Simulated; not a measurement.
# Ge4Rh4Lu4, r2SCAN: a self-consistent calculation at fixed positions

Program: an electronic-structure code (development build), plane waves with its own PAW datasets. The cell is strained, with displaced atoms. It was generated, and needn't be a real material.

## Input

Lengths are in Å, energies in eV and positions fractional. Keys for the starting density, mixing and convergence are left out.

```yaml
crystal:
  lattice:
    - [6.631833, -0.029968, 0.19019]
    - [-0.018756, 4.206463, -0.134484]
    - [0.211564, -0.239016, 7.586226]
  atoms:
    - { symbol: Ge, position: [0.793973, 0.258471, 0.613951] }
    - { symbol: Ge, position: [0.749241, 0.695289, 0.114663] }
    - { symbol: Ge, position: [0.307099, 0.222668, 0.882122] }
    - { symbol: Ge, position: [0.224476, 0.733549, 0.360287] }
    - { symbol: Rh, position: [0.152997, 0.178786, 0.578457] }
    - { symbol: Rh, position: [0.33225, 0.761914, 0.068249] }
    - { symbol: Rh, position: [0.670102, 0.21909, 0.928341] }
    - { symbol: Rh, position: [0.865813, 0.725007, 0.449179] }
    - { symbol: Lu, position: [0.473839, 0.262399, 0.323871] }
    - { symbol: Lu, position: [0.970252, 0.773293, 0.807301] }
    - { symbol: Lu, position: [0.017645, 0.251256, 0.200274] }
    - { symbol: Lu, position: [0.46792, 0.763286, 0.676933] }
kpoints:
  mp_grid: { grid: [3, 4, 3], shift: [0.0, 0.0, 0.0] }
magnetization:
  spin_polarized: false
scf:
  occupations: { method: gaussian, width: 0.0312 }
  lower_state_search: "off"
hamiltonian:
  pseudopotentials: { kind: paw }
  xc: r2scan
basis:
  ecutwfc: 500
```

## Result

- Free energy: -101857.4758 eV per cell, -8488.1230 eV per atom (its zero depends on the PAW datasets)
- Energy extrapolated to zero smearing: -101857.4744 eV per cell
- Valence electrons: 224
- k-points at the start of the run: 19
- Spin: not polarised

Electrons near each atom are the smooth valence density's integral over a sphere (radii in Å: Ge 1.40, Rh 1.40, Lu 1.40). The spheres may overlap, only waves up to 11 Å⁻¹ are summed, and the values aren't ionic charges.

| Atom | Electrons |
|---|---|
| Ge 1 | 13.46 |
| Ge 2 | 13.19 |
| Ge 3 | 13.38 |
| Ge 4 | 13.69 |
| Rh 5 | 16.56 |
| Rh 6 | 16.46 |
| Rh 7 | 16.46 |
| Rh 8 | 16.54 |
| Lu 9 | 23.02 |
| Lu 10 | 23.04 |
| Lu 11 | 23.02 |
| Lu 12 | 22.99 |

Long-wave Fourier components of the smooth valence density, as the integral over the cell of the density times exp(-iG·r), in electrons:

| h k l | d, Å | Re | Im |
|---|---|---|---|
| 0 0 1 | 7.566 | -4.42 | 1.23 |
| 1 0 0 | 6.624 | 5.28 | -7.12 |
| 1 0 1 | 5.128 | -11.4 | 2.14 |
| 1 0 -1 | 4.851 | 5.13 | 5.66 |
| 0 1 0 | 4.200 | 6.51 | 0.69 |
| 0 0 2 | 3.783 | -18.4 | -1.14 |
| 0 1 -1 | 3.775 | 22.0 | -13.3 |
| 0 1 1 | 3.578 | -20.1 | 13.8 |
| 1 -1 0 | 3.557 | 2.63 | -12.5 |
| 1 1 0 | 3.537 | 0.67 | -5.14 |
| 1 0 2 | 3.367 | 2.54 | 3.54 |
| 1 -1 1 | 3.328 | -4.77 | -0.93 |
| 2 0 0 | 3.312 | 14.4 | 25.3 |
| 1 1 -1 | 3.233 | 1.87 | 0.85 |

This state isn't known to be the ground state.
